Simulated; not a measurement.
# Sn3Rh3Tm3, PBE: a self-consistent calculation at fixed positions

Program: an electronic-structure code (development build), plane waves with its own PAW datasets. The cell is strained, with displaced atoms. It was generated, and needn't be a real material.

## Input

Lengths are in Å, energies in eV and positions fractional. Keys for the starting density, mixing and convergence are left out.

```yaml
crystal:
  lattice:
    - [3.699939, 6.214119, -0.047824]
    - [-3.636453, 6.177466, 0.025988]
    - [-0.036137, -0.006172, 3.646633]
  atoms:
    - { symbol: Sn, position: [0.750937, 0.276405, 0.501926] }
    - { symbol: Sn, position: [0.260564, 0.985165, 0.50113] }
    - { symbol: Sn, position: [0.023358, 0.743075, 0.49335] }
    - { symbol: Rh, position: [0.3429, 0.312732, 0.534551] }
    - { symbol: Rh, position: [0.678253, 0.678207, 0.47339] }
    - { symbol: Tm, position: [0.439742, 0.617288, 0.011109] }
    - { symbol: Tm, position: [0.600495, 0.014874, 0.05106] }
    - { symbol: Tm, position: [0.005674, 0.38983, 0.015375] }
    - { symbol: Rh, position: [0.9806, 0.009375, 0.012446] }
kpoints:
  mp_grid: { grid: [3, 3, 5], shift: [0.0, 0.5, 0.0] }
magnetization:
  spin_polarized: false
scf:
  occupations: { method: fermi_dirac }
  lower_state_search: "off"
hamiltonian:
  pseudopotentials: { kind: paw }
  xc: pbe
basis:
  ecutwfc: 420
```

## Result

- Free energy: -76019.9070 eV per cell, -8446.6563 eV per atom (its zero depends on the PAW datasets)
- Energy extrapolated to zero smearing: -76019.3534 eV per cell
- Valence electrons: 162
- k-points at the start of the run: 23
- Spin: not polarised

Electrons near each atom are the smooth valence density's integral over a sphere (radii in Å: Sn 1.40, Rh 1.40, Tm 1.40). The spheres may overlap, only waves up to 11 Å⁻¹ are summed, and the values aren't ionic charges.

| Atom | Electrons |
|---|---|
| Sn 1 | 12.66 |
| Sn 2 | 12.63 |
| Sn 3 | 12.58 |
| Rh 4 | 16.38 |
| Rh 5 | 16.56 |
| Tm 6 | 21.17 |
| Tm 7 | 21.18 |
| Tm 8 | 21.12 |
| Rh 9 | 16.78 |

Long-wave Fourier components of the smooth valence density, as its integral over the cell times exp(-iG·r), in electrons:

| h k l | d, Å | Re | Im |
|---|---|---|---|
| 1 0 0 | 6.340 | -3.96 | 4.93 |
| 0 1 0 | 6.284 | 1.56 | -1.22 |
| 1 1 0 | 6.196 | -1.78 | -6.65 |
| 1 -1 0 | 3.667 | 3.75 | 16.0 |
| 0 0 1 | 3.646 | 10.9 | -9.03 |
| 2 1 0 | 3.615 | 3.21 | -8.95 |
| 1 2 0 | 3.584 | 8.94 | 27.2 |
| 1 0 -1 | 3.187 | -3.50 | 2.47 |
| 0 1 1 | 3.175 | 8.12 | -6.28 |
| 2 0 0 | 3.170 | 23.7 | -2.45 |
| 1 1 -1 | 3.147 | 6.44 | -6.50 |
| 0 2 0 | 3.142 | 8.56 | -1.80 |
| 1 1 1 | 3.138 | 4.55 | -0.48 |
| 1 0 1 | 3.135 | 9.01 | 6.17 |

This state isn't known to be the ground state.
